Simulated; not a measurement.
# TbRhIn5, r2SCAN: a self-consistent calculation at fixed positions

Program: an electronic-structure code (development build), plane waves with its own PAW datasets. The cell is strained, with displaced atoms. It was generated, and needn't be a real material.

## Input

Lengths are in Å, energies in eV and positions fractional. Keys for the starting density, mixing and convergence are left out.

```yaml
crystal:
  lattice:
    - [4.52874, 0.001241, 0.001096]
    - [0.001241, 4.507196, 0.001404]
    - [0.001771, 0.002269, 7.295513]
  atoms:
    - { symbol: Tb, position: [0.973401, 0.042577, 0.983552] }
    - { symbol: Rh, position: [0.955007, 0.023751, 0.50223] }
    - { symbol: In, position: [0.498262, 0.504549, 0.008813] }
    - { symbol: In, position: [0.970855, 0.485098, 0.268279] }
    - { symbol: In, position: [0.505466, 0.034302, 0.28467] }
    - { symbol: In, position: [0.046291, 0.492237, 0.670688] }
    - { symbol: In, position: [0.458752, 0.03376, 0.710635] }
kpoints:
  mp_grid: { grid: [4, 4, 3], shift: [0.0, 0.0, 0.0] }
magnetization:
  spin_polarized: false
scf:
  occupations: { method: fermi_dirac, width: 0.0165 }
  lower_state_search: standard
hamiltonian:
  pseudopotentials: { kind: paw }
  xc: r2scan
basis:
  ecutwfc: 500
```

## Result

- Free energy: -44427.9765 eV per cell, -6346.8538 eV per atom (its zero depends on the PAW datasets)
- Energy extrapolated to zero smearing: -44427.9728 eV per cell
- Valence electrons: 101
- k-points at the start of the run: 26
- Spin: not polarised

Electrons near each atom are the smooth valence density's integral over a sphere (radii in Å: Tb 1.40, Rh 1.40, In 1.40). The spheres may overlap, only waves up to 11 Å⁻¹ are summed, and the values aren't ionic charges.

| Atom | Electrons |
|---|---|
| Tb 1 | 16.99 |
| Rh 2 | 16.48 |
| In 3 | 11.63 |
| In 4 | 11.64 |
| In 5 | 11.61 |
| In 6 | 11.67 |
| In 7 | 11.64 |

Long-wave Fourier components of the smooth valence density, as the integral over the cell of the density times exp(-iG·r), in electrons:

| h k l | d, Å | Re | Im |
|---|---|---|---|
| 0 0 1 | 7.295 | 0.76 | -0.06 |
| 1 0 0 | 4.529 | 17.7 | 3.01 |
| 0 1 0 | 4.507 | 17.6 | -11.3 |
| 1 0 1 | 3.849 | -2.91 | 1.30 |
| 1 0 -1 | 3.847 | -15.3 | -1.05 |
| 0 1 1 | 3.836 | -7.48 | 2.76 |
| 0 1 -1 | 3.833 | -7.32 | -3.26 |
| 0 0 2 | 3.648 | 5.11 | -4.45 |
| 1 1 0 | 3.196 | 0.11 | 1.43 |
| 1 -1 0 | 3.194 | -1.24 | 7.07 |
| 1 1 1 | 2.928 | 14.4 | -2.09 |
| 1 1 -1 | 2.926 | 17.1 | -5.07 |
| 1 -1 -1 | 2.926 | 16.8 | -2.09 |
| 1 -1 1 | 2.926 | 14.0 | 3.33 |

This state isn't known to be the ground state. Spin polarisation was switched off, and a magnetic state may lie much lower.
